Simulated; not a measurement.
# Pt2V2, r2SCAN with spin-orbit coupling: a self-consistent calculation at fixed positions

Program: an electronic-structure code (development build), plane waves with its own PAW datasets. The cell matches entry 1538690 of the Crystallography Open Database, at 1.012 times its volume per atom.

## Input

Lengths are in Å, energies in eV and positions fractional. Keys for the starting density, mixing and convergence are left out.

```yaml
crystal:
  lattice:
    - [3.824929, 0.0, 0.0]
    - [0.0, 3.824929, 0.0]
    - [0.0, 0.0, 3.895204]
  atoms:
    - { symbol: Pt, position: [0.0, 0.0, 0.0] }
    - { symbol: Pt, position: [0.5, 0.5, 0.0] }
    - { symbol: V, position: [0.0, 0.5, 0.5] }
    - { symbol: V, position: [0.5, 0.0, 0.5] }
kpoints:
  mp_grid: { grid: [5, 5, 5], shift: [0.0, 0.0, 0.0] }
magnetization:
  noncollinear: true
  spin_orbit: true
scf:
  occupations: { method: fermi_dirac, width: 0.0474 }
hamiltonian:
  pseudopotentials: { kind: paw_fr }
  xc: r2scan
basis:
  ecutwfc: 500
```

## Result

- Free energy: -30858.6305 eV per cell, -7714.6576 eV per atom (its zero depends on the PAW datasets)
- Energy extrapolated to zero smearing: -30858.6163 eV per cell
- Valence electrons: 62
- k-points at the start of the run: 18
- Spin: spinor wavefunctions, with every site's spin moment under 0.01 μB

Electrons near each atom are the smooth valence density's integral over a sphere (radii in Å: Pt 1.40, V 1.40). The spheres may overlap, only waves up to 11 Å⁻¹ are summed, and the values aren't ionic charges.

| Atom | Electrons |
|---|---|
| Pt 1 | 17.27 |
| Pt 2 | 17.27 |
| V 3 | 12.33 |
| V 4 | 12.33 |

Long-wave Fourier components of the smooth valence density, as its integral over the cell times exp(-iG·r), in electrons:

| h k l | d, Å | Re | Im |
|---|---|---|---|
| 0 0 1 | 3.895 | 6.74 | 0.00 |
| 1 1 0 | 2.705 | 4.28 | 0.00 |
| 1 -1 0 | 2.705 | 4.28 | 0.00 |
| 1 1 1 | 2.222 | 27.7 | 0.00 |
| 1 1 -1 | 2.222 | 27.7 | 0.00 |
| 1 -1 1 | 2.222 | 27.7 | 0.00 |
| 1 -1 -1 | 2.222 | 27.7 | 0.00 |
| 0 0 2 | 1.948 | 23.1 | 0.00 |
| 0 2 0 | 1.913 | 22.2 | 0.00 |
| 2 0 0 | 1.913 | 22.2 | 0.00 |
| 0 2 1 | 1.717 | 0.11 | 0.00 |
| 0 2 -1 | 1.717 | 0.11 | 0.00 |
| 2 0 1 | 1.717 | 0.11 | 0.00 |
| 2 0 -1 | 1.717 | 0.11 | 0.00 |

A later search on this cell and these settings reached a state 24 meV per atom lower, so the state above isn't the ground state.
